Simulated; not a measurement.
# Nd6Ga6, PBE: a self-consistent calculation at fixed positions

Program: an electronic-structure code (development build), plane waves with its own PAW datasets. The cell matches entry 2300740 of the Crystallography Open Database, at 0.976 times its volume per atom.

## Input

Lengths are in Å, energies in eV and positions fractional. Keys for the starting density, mixing and convergence are left out.

```yaml
crystal:
  lattice:
    - [6.116673, 6.082945, 0.0]
    - [6.116673, -6.082945, 0.0]
    - [0.0, 0.0, -4.144775]
  atoms:
    - { symbol: Nd, position: [0.68362, 0.97786, 0.75] }
    - { symbol: Nd, position: [0.31638, 0.02214, 0.25] }
    - { symbol: Nd, position: [0.97786, 0.68362, 0.25] }
    - { symbol: Nd, position: [0.02214, 0.31638, 0.75] }
    - { symbol: Nd, position: [0.33632, 0.66368, 0.75] }
    - { symbol: Nd, position: [0.66368, 0.33632, 0.25] }
    - { symbol: Ga, position: [0.05919, 0.94081, 0.75] }
    - { symbol: Ga, position: [0.94081, 0.05919, 0.25] }
    - { symbol: Ga, position: [0.40512, 0.28838, 0.75] }
    - { symbol: Ga, position: [0.59488, 0.71162, 0.25] }
    - { symbol: Ga, position: [0.28838, 0.40512, 0.25] }
    - { symbol: Ga, position: [0.71162, 0.59488, 0.75] }
kpoints:
  mp_grid: { grid: [2, 2, 4], shift: [0.0, 0.0, 0.5] }
magnetization:
  spin_polarized: false
scf:
  occupations: { method: methfessel_paxton, width: 0.0102 }
  lower_state_search: "off"
hamiltonian:
  pseudopotentials: { kind: paw }
  xc: pbe
basis:
  ecutwfc: 420
```

## Result

- Free energy: -66678.1755 eV per cell, -5556.5146 eV per atom (its zero depends on the PAW datasets)
- Energy extrapolated to zero smearing: -66678.1756 eV per cell
- Valence electrons: 162
- k-points at the start of the run: 6
- Spin: not polarised

Electrons near each atom are the smooth valence density's integral over a sphere (radii in Å: Nd 1.40, Ga 1.40). The spheres may overlap, only waves up to 11 Å⁻¹ are summed, and the values aren't ionic charges.

| Atom | Electrons |
|---|---|
| Nd 1 | 11.52 |
| Nd 2 | 11.52 |
| Nd 3 | 11.52 |
| Nd 4 | 11.52 |
| Nd 5 | 11.57 |
| Nd 6 | 11.57 |
| Ga 7 | 12.19 |
| Ga 8 | 12.19 |
| Ga 9 | 12.14 |
| Ga 10 | 12.14 |
| Ga 11 | 12.14 |
| Ga 12 | 12.14 |

Long-wave Fourier components of the smooth valence density, as its integral over the cell times exp(-iG·r), in electrons:

| h k l | d, Å | Re | Im |
|---|---|---|---|
| 0 1 0 | 8.626 | -1.59 | 0.00 |
| 1 0 0 | 8.626 | -1.59 | 0.00 |
| 1 1 0 | 6.117 | 5.96 | 0.00 |
| 1 -1 0 | 6.083 | 29.4 | 0.00 |
| 0 2 0 | 4.313 | 1.37 | 0.00 |
| 2 0 0 | 4.313 | 1.37 | 0.00 |
| 1 2 0 | 3.866 | 27.0 | 0.00 |
| 2 1 0 | 3.866 | 27.0 | 0.00 |
| 0 1 1 | 3.736 | -0.41 | 0.00 |
| 0 1 -1 | 3.736 | 0.41 | 0.00 |
| 1 0 1 | 3.736 | 0.41 | 0.00 |
| 1 0 -1 | 3.736 | -0.41 | 0.00 |
| 1 -1 1 | 3.425 | -3.06 | 0.00 |
| 1 -1 -1 | 3.425 | 3.06 | 0.00 |

This state isn't known to be the ground state.
